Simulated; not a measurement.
# NCSiOH5, PBEsol: a self-consistent calculation at fixed positions

Program: an electronic-structure code (development build), plane waves with its own PAW datasets. The system is an isolated atom, molecule or cluster in a periodic box.

## Input

Lengths are in Å, energies in eV and positions fractional. Keys for the starting density, mixing and convergence are left out.

```yaml
crystal:
  lattice:
    - [13.61121, 0.0, 0.0]
    - [0.0, 13.836071, 0.0]
    - [0.0, 0.0, 13.726431]
  atoms:
    - { symbol: "N", position: [0.448905823, 0.536816974, 0.409272047] }
    - { symbol: C, position: [0.45247911, 0.554191956, 0.51284629] }
    - { symbol: Si, position: [0.546680832, 0.486488683, 0.58177951] }
    - { symbol: O, position: [0.549180479, 0.373361868, 0.570402047] }
    - { symbol: H, position: [0.425665414, 0.470925091, 0.395768062] }
    - { symbol: H, position: [0.40057899, 0.585724941, 0.376344125] }
    - { symbol: H, position: [0.379529926, 0.532192294, 0.54234434] }
    - { symbol: H, position: [0.467500755, 0.626638132, 0.526187898] }
    - { symbol: H, position: [0.620470074, 0.520441078, 0.623655875] }
kpoints:
  mp_grid: { grid: [1, 1, 1], shift: [0.0, 0.0, 0.0] }
magnetization:
  spin_polarized: false
scf:
  occupations: { method: gaussian, width: 0.1985 }
  lower_state_search: "off"
hamiltonian:
  pseudopotentials: { kind: paw }
  xc: pbesol
basis:
  ecutwfc: 420
```

## Result

- Free energy: -1883.8420 eV per cell, -209.3158 eV per atom (its zero depends on the PAW datasets)
- Energy extrapolated to zero smearing: -1883.8420 eV per cell
- Valence electrons: 24
- k-points at the start of the run: 1
- Spin: not polarised

Electrons near each atom are the smooth valence density's integral over a sphere (radii in Å: N 1.02, C 1.06, Si 1.40, O 0.95, H 0.66). The spheres may overlap, only waves up to 11 Å⁻¹ are summed, and the values aren't ionic charges.

| Atom | Electrons |
|---|---|
| N 1 | 5.49 |
| C 2 | 4.70 |
| Si 3 | 5.08 |
| O 4 | 5.66 |
| H 5 | 1.03 |
| H 6 | 0.91 |
| H 7 | 0.84 |
| H 8 | 0.94 |
| H 9 | 0.86 |

Long-wave Fourier components of the smooth valence density, as its integral over the cell times exp(-iG·r), in electrons:

| h k l | d, Å | Re | Im |
|---|---|---|---|
| 0 1 0 | 13.836 | -20.6 | -1.10 |
| 0 0 1 | 13.726 | -20.7 | 1.86 |
| 1 0 0 | 13.611 | -21.7 | -0.84 |
| 0 1 1 | 9.745 | 20.3 | -0.08 |
| 0 1 -1 | 9.745 | 15.2 | 1.98 |
| 1 1 0 | 9.703 | 21.1 | 2.33 |
| 1 -1 0 | 9.703 | 16.0 | 0.06 |
| 1 0 1 | 9.665 | 16.0 | -0.71 |
| 1 0 -1 | 9.665 | 21.6 | 2.47 |
| 1 1 1 | 7.923 | -18.2 | -1.01 |
| 1 1 -1 | 7.923 | -18.4 | -3.29 |
| 1 -1 1 | 7.923 | -8.94 | 0.26 |
| 1 -1 -1 | 7.923 | -18.6 | -0.70 |
| 0 2 0 | 6.918 | 12.6 | 0.13 |

This state isn't known to be the ground state.
